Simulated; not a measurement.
# MoK3, PBE0: a self-consistent calculation at fixed positions

Program: an electronic-structure code (development build), plane waves with its own PAW datasets. The cell is a known structure type with other elements put in, at an estimated volume. It was generated, and needn't be a real material.

## Input

Lengths are in Å, energies in eV and positions fractional. Keys for the starting density, mixing and convergence are left out.

```yaml
crystal:
  lattice:
    - [4.896962, 0.0, 0.0]
    - [0.0, 4.896962, 0.0]
    - [0.0, 0.0, 4.896962]
  atoms:
    - { symbol: Mo, position: [0.0, 0.0, 0.0] }
    - { symbol: K, position: [0.0, 0.5, 0.5] }
    - { symbol: K, position: [0.5, 0.0, 0.5] }
    - { symbol: K, position: [0.5, 0.5, 0.0] }
kpoints:
  mp_grid: { grid: [2, 2, 2], shift: [0, 0, 0] }
magnetization:
  spin_polarized: false
scf:
  occupations: { method: fermi_dirac }
hamiltonian:
  pseudopotentials: { kind: paw }
  xc: pbe0
basis:
  ecutwfc: 420
```

## Result

The hybrid ran on the mesh above. Its free energy and density were then corrected to a 4×4×4 mesh, by adding the change that a PBE run showed between the two meshes.

- Free energy: -9565.7844 eV per cell, -2391.4461 eV per atom (its zero depends on the PAW datasets)
- Valence electrons: 41
- k-points at the start of the run: 4
- Spin: not polarised

Electrons near each atom are the smooth valence density's integral over a sphere (radii in Å: Mo 1.40, K 1.40). The spheres may overlap, only waves up to 11 Å⁻¹ are summed, and the values aren't ionic charges.

| Atom | Electrons |
|---|---|
| Mo 1 | 12.43 |
| K 2 | 7.93 |
| K 3 | 7.93 |
| K 4 | 7.93 |

Long-wave Fourier components of the smooth valence density, as its integral over the cell times exp(-iG·r), in electrons:

| h k l | d, Å | Re | Im |
|---|---|---|---|
| 0 0 1 | 4.897 | 4.37 | 0.00 |
| 0 1 0 | 4.897 | 4.37 | 0.00 |
| 1 0 0 | 4.897 | 4.37 | 0.00 |
| 0 1 1 | 3.463 | 3.12 | 0.00 |
| 0 1 -1 | 3.463 | 3.12 | 0.00 |
| 1 0 1 | 3.463 | 3.12 | 0.00 |
| 1 0 -1 | 3.463 | 3.12 | 0.00 |
| 1 1 0 | 3.463 | 3.12 | 0.00 |
| 1 -1 0 | 3.463 | 3.12 | 0.00 |
| 1 1 1 | 2.827 | 21.6 | 0.00 |
| 1 1 -1 | 2.827 | 21.6 | 0.00 |
| 1 -1 1 | 2.827 | 21.6 | 0.00 |
| 1 -1 -1 | 2.827 | 21.6 | 0.00 |
| 0 0 2 | 2.449 | 17.9 | 0.00 |

A later search on this cell and these settings reached a state 32 meV per atom lower, so the state above isn't the ground state.
